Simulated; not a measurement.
# Ba3In2O6, a composed functional: a self-consistent calculation at fixed positions

Program: an electronic-structure code (development build), plane waves with its own PAW datasets. The cell is a known structure type with other elements put in, at an estimated volume, with no exact symmetry. It was generated, and needn't be a real material.

## Input

Lengths are in Å, energies in eV and positions fractional. Keys for the starting density, mixing and convergence are left out.

```yaml
crystal:
  lattice:
    - [0.03760881, 4.08933504, 0.01104943]
    - [4.1327356, 0.03760881, 0.07033972]
    - [1.90285465, 2.03483262, -10.66573509]
  atoms:
    - { symbol: Ba, position: [0.492143, 0.522196, 0.007321] }
    - { symbol: Ba, position: [0.297256, 0.335614, 0.378575] }
    - { symbol: Ba, position: [0.615897, 0.659337, 0.639308] }
    - { symbol: In, position: [0.084657, 0.062755, 0.801083] }
    - { symbol: In, position: [0.892314, 0.956397, 0.200549] }
    - { symbol: O, position: [0.612369, 0.0821, 0.832269] }
    - { symbol: O, position: [0.099374, 0.611192, 0.830487] }
    - { symbol: O, position: [0.410895, 0.845614, 0.174059] }
    - { symbol: O, position: [0.911534, 0.446061, 0.152899] }
    - { symbol: O, position: [0.182119, 0.207837, 0.612593] }
    - { symbol: O, position: [0.802786, 0.820643, 0.3774] }
kpoints:
  mp_grid: { grid: [5, 5, 2], shift: [0.5, 0.0, 0.0] }
magnetization:
  spin_polarized: false
scf:
  occupations: { method: cold, width: 0.1075 }
  lower_state_search: "off"
hamiltonian:
  pseudopotentials: { kind: paw }
  xc:
    exchange: { pbe: { weight: 1.0, kappa: 1.216, mu: 0.2578 } }
    correlation: { pbe: { weight: 1.0, beta: 0.0736 } }
basis:
  ecutwfc: 420
```

## Result

- Free energy: -32679.4243 eV per cell, -2970.8568 eV per atom (its zero depends on the PAW datasets)
- Energy extrapolated to zero smearing: -32679.4243 eV per cell
- Valence electrons: 92
- k-points at the start of the run: 26
- Spin: not polarised

Electrons near each atom are the smooth valence density's integral over a sphere (radii in Å: Ba 1.40, In 1.40, O 0.95). The spheres may overlap, only waves up to 11 Å⁻¹ are summed, and the values aren't ionic charges.

| Atom | Electrons |
|---|---|
| Ba 1 | 7.53 |
| Ba 2 | 7.42 |
| Ba 3 | 7.43 |
| In 4 | 12.32 |
| In 5 | 12.06 |
| O 6 | 5.75 |
| O 7 | 5.78 |
| O 8 | 5.71 |
| O 9 | 5.72 |
| O 10 | 5.69 |
| O 11 | 5.71 |

Long-wave Fourier components of the smooth valence density, as its integral over the cell times exp(-iG·r), in electrons:

| h k l | d, Å | Re | Im |
|---|---|---|---|
| 0 0 1 | 10.702 | 7.54 | 0.17 |
| 0 0 2 | 5.351 | -21.2 | -0.54 |
| 0 1 0 | 4.082 | 8.60 | 2.69 |
| 0 1 1 | 4.030 | 7.48 | 3.34 |
| 1 0 0 | 4.020 | 8.37 | -0.20 |
| 1 0 1 | 4.013 | 10.4 | 1.73 |
| 0 1 -1 | 3.628 | -7.81 | 1.71 |
| 0 0 3 | 3.567 | -16.3 | -2.00 |
| 1 0 -1 | 3.555 | -9.11 | 1.90 |
| 1 0 2 | 3.540 | -10.6 | 0.28 |
| 0 1 2 | 3.523 | -14.4 | 1.54 |
| 0 1 -2 | 3.024 | -16.1 | -5.66 |
| 1 0 -2 | 2.964 | -13.8 | -3.02 |
| 1 0 3 | 2.950 | -15.1 | -1.86 |

This state isn't known to be the ground state.
